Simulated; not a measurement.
# Ga2Ge2Li2, r2SCAN: a self-consistent calculation at fixed positions

Program: an electronic-structure code (development build), plane waves with its own PAW datasets. The cell is a known structure type with other elements put in, at an estimated volume, with no exact symmetry. It was generated, and needn't be a real material.

## Input

Lengths are in Å, energies in eV and positions fractional. Keys for the starting density, mixing and convergence are left out.

```yaml
crystal:
  lattice:
    - [4.15456469, 0.00033431, -0.00382421]
    - [-2.07699218, 3.5901267, 0.00618521]
    - [-0.00621298, 0.00801746, 6.76066628]
  atoms:
    - { symbol: Ga, position: [0.343184, 0.670653, 0.061457] }
    - { symbol: Ga, position: [0.66697, 0.357488, 0.554226] }
    - { symbol: Ge, position: [0.32372, 0.678766, 0.441105] }
    - { symbol: Ge, position: [0.65387, 0.345221, 0.941682] }
    - { symbol: Li, position: [0.989495, 0.986647, 0.258628] }
    - { symbol: Li, position: [0.004307, 0.012942, 0.763589] }
kpoints:
  mp_grid: { grid: [5, 5, 3], shift: [0.0, 0.0, 0.5] }
magnetization:
  spin_polarized: false
scf:
  occupations: { method: fermi_dirac }
  lower_state_search: "off"
hamiltonian:
  pseudopotentials: { kind: paw }
  xc: r2scan
basis:
  ecutwfc: 500
```

## Result

- Free energy: -16598.3787 eV per cell, -2766.3965 eV per atom (its zero depends on the PAW datasets)
- Energy extrapolated to zero smearing: -16598.3716 eV per cell
- Valence electrons: 60
- k-points at the start of the run: 38
- Spin: not polarised

Electrons near each atom are the smooth valence density's integral over a sphere (radii in Å: Ga 1.40, Ge 1.40, Li 1.40). The spheres may overlap, only waves up to 11 Å⁻¹ are summed, and the values aren't ionic charges.

| Atom | Electrons |
|---|---|
| Ga 1 | 12.26 |
| Ga 2 | 12.25 |
| Ge 3 | 13.22 |
| Ge 4 | 13.18 |
| Li 5 | 2.74 |
| Li 6 | 2.72 |

Long-wave Fourier components of the smooth valence density, as the integral over the cell of the density times exp(-iG·r), in electrons:

| h k l | d, Å | Re | Im |
|---|---|---|---|
| 0 0 1 | 6.761 | -0.09 | -0.55 |
| 1 0 0 | 3.596 | -17.3 | -0.36 |
| 1 -1 0 | 3.596 | -14.7 | -1.95 |
| 0 1 0 | 3.590 | -17.6 | 1.80 |
| 0 0 2 | 3.380 | 26.0 | 1.66 |
| 1 -1 -1 | 3.178 | -10.6 | -1.66 |
| 1 0 -1 | 3.176 | 10.2 | 1.21 |
| 1 0 1 | 3.175 | -13.2 | 1.14 |
| 0 1 1 | 3.174 | 12.3 | -2.41 |
| 1 -1 1 | 3.171 | 13.7 | 1.22 |
| 0 1 -1 | 3.168 | -11.9 | -0.94 |
| 1 -1 -2 | 2.466 | -15.4 | -1.08 |
| 0 1 2 | 2.464 | -15.7 | 1.24 |
| 1 0 -2 | 2.464 | -16.1 | -0.16 |

This state isn't known to be the ground state.
